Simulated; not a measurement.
# Ge24Ta12, PBE: a self-consistent calculation at fixed positions

Program: an electronic-structure code (development build), plane waves with its own PAW datasets. The cell is a slab in vacuum. It was generated, and needn't be a real material.

## Input

Lengths are in Å, energies in eV and positions fractional. Keys for the starting density, mixing and convergence are left out.

```yaml
crystal:
  lattice:
    - [4.904056, 0.0, 0.0]
    - [2.478185, -4.223197, 0.0]
    - [0.0, 0.0, 36.45006]
  atoms:
    - { symbol: Ge, position: [0.15459, 0.155758, 0.153414] }
    - { symbol: Ge, position: [0.1509, 0.179976, 0.336924] }
    - { symbol: Ge, position: [0.156053, 0.177485, 0.518243] }
    - { symbol: Ge, position: [0.162948, 0.176986, 0.702652] }
    - { symbol: Ge, position: [0.325165, 0.853891, 0.029358] }
    - { symbol: Ge, position: [0.319666, 0.821008, 0.213482] }
    - { symbol: Ge, position: [0.333579, 0.827012, 0.397275] }
    - { symbol: Ge, position: [0.318732, 0.836398, 0.579872] }
    - { symbol: Ge, position: [0.161404, 0.665293, 0.091295] }
    - { symbol: Ge, position: [0.149025, 0.674553, 0.275437] }
    - { symbol: Ge, position: [0.155628, 0.677937, 0.460177] }
    - { symbol: Ge, position: [0.164503, 0.678134, 0.639752] }
    - { symbol: Ge, position: [0.82395, 0.847967, 0.153552] }
    - { symbol: Ge, position: [0.82248, 0.849093, 0.333836] }
    - { symbol: Ge, position: [0.813753, 0.855294, 0.518242] }
    - { symbol: Ge, position: [0.826953, 0.827918, 0.700933] }
    - { symbol: Ge, position: [0.678039, 0.159538, 0.030455] }
    - { symbol: Ge, position: [0.670944, 0.161455, 0.212594] }
    - { symbol: Ge, position: [0.669479, 0.181063, 0.395268] }
    - { symbol: Ge, position: [0.668816, 0.159426, 0.578674] }
    - { symbol: Ge, position: [0.830759, 0.337386, 0.091229] }
    - { symbol: Ge, position: [0.845493, 0.328618, 0.274128] }
    - { symbol: Ge, position: [0.827102, 0.348581, 0.456542] }
    - { symbol: Ge, position: [0.827519, 0.328262, 0.640132] }
    - { symbol: Ta, position: [0.509242, 0.507413, 0.152781] }
    - { symbol: Ta, position: [0.50954, 0.49553, 0.336248] }
    - { symbol: Ta, position: [0.505167, 0.494067, 0.521268] }
    - { symbol: Ta, position: [0.48759, 0.509417, 0.704091] }
    - { symbol: Ta, position: [0.002816, 0.500487, 0.030232] }
    - { symbol: Ta, position: [0.995114, 0.497123, 0.213086] }
    - { symbol: Ta, position: [0.999607, 0.498079, 0.394796] }
    - { symbol: Ta, position: [0.999063, 0.506668, 0.580303] }
    - { symbol: Ta, position: [0.492571, 0.996188, 0.092207] }
    - { symbol: Ta, position: [0.505525, 0.005612, 0.276266] }
    - { symbol: Ta, position: [0.492796, 0.001352, 0.457701] }
    - { symbol: Ta, position: [0.50159, 0.003586, 0.641076] }
kpoints:
  mp_grid: { grid: [4, 4, 1], shift: [0.0, 0.5, 0.0] }
magnetization:
  spin_polarized: false
scf:
  occupations: { method: gaussian, width: 0.1251 }
  lower_state_search: "off"
hamiltonian:
  pseudopotentials: { kind: paw }
  xc: pbe
basis:
  ecutwfc: 420
```

## Result

- Free energy: -222267.3152 eV per cell, -6174.0921 eV per atom (its zero depends on the PAW datasets)
- Energy extrapolated to zero smearing: -222267.2460 eV per cell
- Valence electrons: 492
- k-points at the start of the run: 8
- Spin: not polarised

Electrons near each atom are the smooth valence density's integral over a sphere (radii in Å: Ge 1.40, Ta 1.40). The spheres may overlap, only waves up to 11 Å⁻¹ are summed, and the values aren't ionic charges.

| Atom | Electrons |
|---|---|
| Ge 1 | 13.36 |
| Ge 2 | 13.37 |
| Ge 3 | 13.32 |
| Ge 4 | 13.04 |
| Ge 5 | 13.05 |
| Ge 6 | 13.33 |
| Ge 7 | 13.31 |
| Ge 8 | 13.35 |
| Ge 9 | 13.27 |
| Ge 10 | 13.33 |
| Ge 11 | 13.25 |
| Ge 12 | 13.34 |
| Ge 13 | 13.36 |
| Ge 14 | 13.41 |
| Ge 15 | 13.38 |
| Ge 16 | 13.11 |
| Ge 17 | 13.07 |
| Ge 18 | 13.34 |
| Ge 19 | 13.35 |
| Ge 20 | 13.40 |
| Ge 21 | 13.31 |
| Ge 22 | 13.32 |
| Ge 23 | 13.28 |
| Ge 24 | 13.28 |
| Ta 25 | 11.44 |
| Ta 26 | 11.45 |
| Ta 27 | 11.45 |
| Ta 28 | 11.06 |
| Ta 29 | 11.16 |
| Ta 30 | 11.43 |
| Ta 31 | 11.40 |
| Ta 32 | 11.39 |
| Ta 33 | 11.37 |
| Ta 34 | 11.39 |
| Ta 35 | 11.40 |
| Ta 36 | 11.39 |

Long-wave Fourier components of the smooth valence density, as its integral over the cell times exp(-iG·r), in electrons:

| h k l | d, Å | Re | Im |
|---|---|---|---|
| 0 0 1 | 36.450 | -106 | -119 |
| 0 0 2 | 18.225 | 11.6 | -106 |
| 0 0 3 | 12.150 | 34.4 | -23.4 |
| 0 0 4 | 9.113 | -11.7 | -4.10 |
| 0 0 5 | 7.290 | -18.2 | -30.8 |
| 0 0 6 | 6.075 | 14.2 | -36.6 |
| 0 0 7 | 5.207 | 12.3 | -8.54 |
| 0 0 8 | 4.556 | -12.7 | -5.08 |
| 1 1 0 | 4.252 | 12.3 | -1.04 |
| 1 0 0 | 4.230 | 14.6 | 4.52 |
| 1 1 1 | 4.224 | -2.75 | -7.95 |
| 1 1 -1 | 4.224 | 0.25 | 4.74 |
| 0 1 0 | 4.223 | 13.0 | -1.18 |
| 1 0 1 | 4.201 | 0.09 | -5.97 |

This state isn't known to be the ground state.
